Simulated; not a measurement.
# I3RbAs, a composed functional: a self-consistent calculation at fixed positions

Program: an electronic-structure code (development build), plane waves with its own PAW datasets. The cell is a known structure type with other elements put in, at an estimated volume. It was generated, and needn't be a real material.

## Input

Lengths are in Å, energies in eV and positions fractional. Keys for the starting density, mixing and convergence are left out.

```yaml
crystal:
  lattice:
    - [4.244756, 2.450707, 3.592162]
    - [-4.244756, 2.450707, 3.592162]
    - [0.0, -4.901423, 3.592162]
  atoms:
    - { symbol: I, position: [0.50693, 0.99874, 0.50693] }
    - { symbol: I, position: [0.50693, 0.50693, 0.99874] }
    - { symbol: I, position: [0.99874, 0.50693, 0.50693] }
    - { symbol: Rb, position: [0.01, 0.01, 0.01] }
    - { symbol: As, position: [0.53943, 0.53943, 0.53943] }
kpoints:
  mp_grid: { grid: [3, 3, 3], shift: [0.0, 0.0, 0.0] }
magnetization:
  spin_polarized: false
scf:
  occupations: { method: fermi_dirac }
  lower_state_search: "off"
hamiltonian:
  pseudopotentials: { kind: paw }
  xc: { exchange: { rpw86: 0.49, b88: 0.51 }, correlation: pbe }
basis:
  ecutwfc: 420
```

## Result

- Free energy: -30821.6482 eV per cell, -6164.3296 eV per atom (its zero depends on the PAW datasets)
- Energy extrapolated to zero smearing: -30821.5734 eV per cell
- Valence electrons: 75
- k-points at the start of the run: 6
- Spin: not polarised

Electrons near each atom are the smooth valence density's integral over a sphere (radii in Å: I 1.40, Rb 1.40, As 1.40). The spheres may overlap, only waves up to 11 Å⁻¹ are summed, and the values aren't ionic charges.

| Atom | Electrons |
|---|---|
| I 1 | 15.05 |
| I 2 | 15.05 |
| I 3 | 15.05 |
| Rb 4 | 7.41 |
| As 5 | 13.68 |

Long-wave Fourier components of the smooth valence density, as its integral over the cell times exp(-iG·r), in electrons:

| h k l | d, Å | Re | Im |
|---|---|---|---|
| 0 0 1 | 6.073 | -20.6 | 4.20 |
| 0 1 0 | 6.073 | -20.6 | 4.20 |
| 1 0 0 | 6.073 | -20.6 | 4.20 |
| 0 1 1 | 4.346 | 3.28 | -6.65 |
| 1 0 1 | 4.346 | 3.28 | -6.65 |
| 1 1 0 | 4.346 | 3.28 | -6.65 |
| 0 1 -1 | 4.245 | 4.80 | 0.00 |
| 1 0 -1 | 4.245 | 4.80 | 0.00 |
| 1 -1 0 | 4.245 | 4.80 | 0.00 |
| 1 1 1 | 3.592 | 31.6 | 3.79 |
| 1 1 -1 | 3.479 | 28.4 | 1.47 |
| 1 -1 1 | 3.479 | 28.4 | 1.47 |
| 1 -1 -1 | 3.479 | 28.4 | -1.47 |
| 0 0 2 | 3.037 | 43.5 | -6.89 |

This state isn't known to be the ground state.
